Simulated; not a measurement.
# I2P4Eu2Bi2, r2SCAN: a self-consistent calculation at fixed positions

Program: an electronic-structure code (development build), plane waves with its own PAW datasets. The cell is a known structure type with other elements put in, at an estimated volume. It was generated, and needn't be a real material.

## Input

Lengths are in Å, energies in eV and positions fractional. Keys for the starting density, mixing and convergence are left out.

```yaml
crystal:
  lattice:
    - [6.242557, 0.0, 0.0]
    - [3.121279, -7.193882, 0.0]
    - [0.0, 0.0, -6.097982]
  atoms:
    - { symbol: I, position: [0.7445, 0.511, 0.75] }
    - { symbol: I, position: [0.2555, 0.489, 0.25] }
    - { symbol: P, position: [0.247, 0.0, 0.0] }
    - { symbol: P, position: [0.753, 0.0, 0.5] }
    - { symbol: P, position: [0.753, 0.0, 0.0] }
    - { symbol: P, position: [0.247, 0.0, 0.5] }
    - { symbol: Eu, position: [0.405, 0.19, 0.75] }
    - { symbol: Eu, position: [0.595, 0.81, 0.25] }
    - { symbol: Bi, position: [0.0739, 0.8522, 0.75] }
    - { symbol: Bi, position: [0.9261, 0.1478, 0.25] }
kpoints:
  mp_grid: { grid: [3, 3, 3], shift: [0.0, 0.5, 0.0] }
magnetization:
  spin_polarized: false
scf:
  occupations: { method: fermi_dirac }
  lower_state_search: standard
hamiltonian:
  pseudopotentials: { kind: paw }
  xc: r2scan
basis:
  ecutwfc: 500
```

## Result

- Free energy: -60460.8633 eV per cell, -6046.0863 eV per atom (its zero depends on the PAW datasets)
- Energy extrapolated to zero smearing: -60460.7651 eV per cell
- Valence electrons: 118
- k-points at the start of the run: 8
- Spin: not polarised

Electrons near each atom are the smooth valence density's integral over a sphere (radii in Å: I 1.40, P 1.39, Eu 1.40, Bi 1.40). The spheres may overlap, only waves up to 11 Å⁻¹ are summed, and the values aren't ionic charges.

| Atom | Electrons |
|---|---|
| I 1 | 15.09 |
| I 2 | 15.09 |
| P 3 | 4.99 |
| P 4 | 4.99 |
| P 5 | 4.99 |
| P 6 | 4.99 |
| Eu 7 | 14.93 |
| Eu 8 | 14.93 |
| Bi 9 | 13.21 |
| Bi 10 | 13.21 |

Long-wave Fourier components of the smooth valence density, as its integral over the cell times exp(-iG·r), in electrons:

| h k l | d, Å | Re | Im |
|---|---|---|---|
| 0 1 0 | 7.194 | 13.1 | 0.00 |
| 1 0 0 | 5.727 | -2.17 | 0.00 |
| 1 1 0 | 5.727 | -2.17 | 0.00 |
| 0 1 1 | 4.652 | 4.27 | 0.00 |
| 0 1 -1 | 4.652 | -4.27 | 0.00 |
| 1 0 1 | 4.175 | -2.69 | 0.00 |
| 1 0 -1 | 4.175 | 2.69 | 0.00 |
| 1 1 1 | 4.175 | 2.69 | 0.00 |
| 1 1 -1 | 4.175 | -2.69 | 0.00 |
| 1 -1 0 | 3.803 | 10.7 | 0.00 |
| 1 2 0 | 3.803 | 10.7 | 0.00 |
| 0 2 0 | 3.597 | 11.9 | 0.00 |
| 1 2 1 | 3.227 | -58.2 | 0.00 |
| 1 2 -1 | 3.227 | 58.2 | 0.00 |

This state isn't known to be the ground state.
